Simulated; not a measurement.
# CuBe, HSE06: a self-consistent calculation at fixed positions

Program: an electronic-structure code (development build), plane waves with its own PAW datasets. The cell is a crystal's, with a point defect. It was generated, and needn't be a real material.

## Input

Lengths are in Å, energies in eV and positions fractional. Keys for the starting density, mixing and convergence are left out.

```yaml
crystal:
  lattice:
    - [0.032787, 2.10597, 2.158756]
    - [2.184377, -0.067788, 2.259331]
    - [2.084494, 2.106663, 0.032094]
  atoms:
    - { symbol: Cu, position: [0.008103, 0.008659, 0.994643] }
    - { symbol: Be, position: [0.229542, 0.26126, 0.245762] }
kpoints:
  mp_grid: { grid: [5, 4, 5], shift: [0, 0, 0] }
magnetization:
  spin_polarized: false
scf:
  occupations: { method: methfessel_paxton, width: 0.0905 }
hamiltonian:
  pseudopotentials: { kind: paw }
  xc: hse06
basis:
  ecutwfc: 420
```

## Result

The hybrid ran on the mesh above. Its free energy and density were then corrected to a 7×7×7 mesh, by adding the change that a PBE run showed between the two meshes.

- Free energy: -6713.4820 eV per cell, -3356.7410 eV per atom (its zero depends on the PAW datasets)
- Valence electrons: 21
- k-points at the start of the run: 51
- Spin: not polarised

Electrons near each atom are the smooth valence density's integral over a sphere (radii in Å: Cu 1.40, Be 1.31). The spheres may overlap, only waves up to 11 Å⁻¹ are summed, and the values aren't ionic charges.

| Atom | Electrons |
|---|---|
| Cu 1 | 19.23 |
| Be 2 | 3.74 |

Long-wave Fourier components of the smooth valence density, as the integral over the cell of the density times exp(-iG·r), in electrons:

| h k l | d, Å | Re | Im |
|---|---|---|---|
| 0 1 0 | 2.585 | 13.5 | -1.13 |
| 1 1 1 | 2.479 | 13.1 | -0.64 |
| 1 0 0 | 2.431 | 13.0 | -0.94 |
| 0 0 1 | 2.429 | 13.0 | 0.17 |
| 1 1 0 | 2.189 | 11.9 | -1.31 |
| 1 0 1 | 2.139 | 11.8 | -0.19 |
| 0 1 1 | 2.114 | 11.7 | -0.26 |
| 1 2 1 | 1.569 | 8.92 | -1.13 |
| 0 1 -1 | 1.553 | 8.87 | -0.77 |
| 1 -1 0 | 1.527 | 8.74 | 0.01 |
| 2 1 1 | 1.507 | 8.53 | -1.07 |
| 1 1 2 | 1.482 | 8.40 | -0.33 |
| 1 0 -1 | 1.477 | 8.36 | -0.72 |
| 1 2 0 | 1.352 | 7.38 | -1.29 |

This state isn't known to be the ground state.
